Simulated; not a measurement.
# CsO3I, PBE: a self-consistent calculation at fixed positions

Program: an electronic-structure code (development build), plane waves with its own PAW datasets. The cell is a crystal's, with a point defect. It was generated, and needn't be a real material.

## Input

Lengths are in Å, energies in eV and positions fractional. Keys for the starting density, mixing and convergence are left out.

```yaml
crystal:
  lattice:
    - [3.332296, 1.780564, 2.665473]
    - [-3.53351, 1.91434, 2.817363]
    - [0.015246, -3.673018, 2.725937]
  atoms:
    - { symbol: Cs, position: [0.288903, 0.310848, 0.295045] }
    - { symbol: O, position: [0.796214, 0.817128, 0.824277] }
    - { symbol: O, position: [0.789187, 0.40242, 0.826438] }
    - { symbol: I, position: [0.825416, 0.828963, 0.3788] }
    - { symbol: O, position: [0.399605, 0.816517, 0.800414] }
kpoints:
  mp_grid: { grid: [4, 4, 4], shift: [0.5, 0.0, 0.0] }
magnetization:
  spin_polarized: false
scf:
  occupations: { method: fermi_dirac }
  lower_state_search: "off"
hamiltonian:
  pseudopotentials: { kind: paw }
  xc: pbe
basis:
  ecutwfc: 420
```

## Result

- Free energy: -14875.8681 eV per cell, -2975.1736 eV per atom (its zero depends on the PAW datasets)
- Energy extrapolated to zero smearing: -14875.7840 eV per cell
- Valence electrons: 44
- k-points at the start of the run: 32
- Spin: not polarised

Electrons near each atom are the smooth valence density's integral over a sphere (radii in Å: Cs 1.40, O 0.95, I 1.40). The spheres may overlap, only waves up to 11 Å⁻¹ are summed, and the values aren't ionic charges.

| Atom | Electrons |
|---|---|
| Cs 1 | 6.74 |
| O 2 | 5.36 |
| O 3 | 5.25 |
| I 4 | 15.05 |
| O 5 | 5.27 |

Long-wave Fourier components of the smooth valence density, as the integral over the cell of the density times exp(-iG·r), in electrons:

| h k l | d, Å | Re | Im |
|---|---|---|---|
| 0 1 0 | 4.902 | 4.13 | 13.0 |
| 1 0 0 | 4.617 | 3.14 | 13.3 |
| 0 0 1 | 4.569 | -4.61 | 0.01 |
| 1 -1 0 | 3.428 | 11.6 | 0.62 |
| 0 1 1 | 3.390 | -5.70 | -6.40 |
| 1 0 1 | 3.311 | -5.27 | -6.87 |
| 1 1 0 | 3.298 | -9.66 | 5.02 |
| 0 1 -1 | 3.297 | -1.89 | -1.79 |
| 1 0 -1 | 3.188 | -1.63 | 1.13 |
| 1 -1 1 | 2.753 | -7.72 | -11.9 |
| 1 1 1 | 2.734 | 15.3 | -2.80 |
| 1 -1 -1 | 2.731 | -8.52 | 10.6 |
| 1 1 -1 | 2.618 | -7.15 | -12.0 |
| 0 2 0 | 2.451 | -9.16 | 17.0 |

This state isn't known to be the ground state.
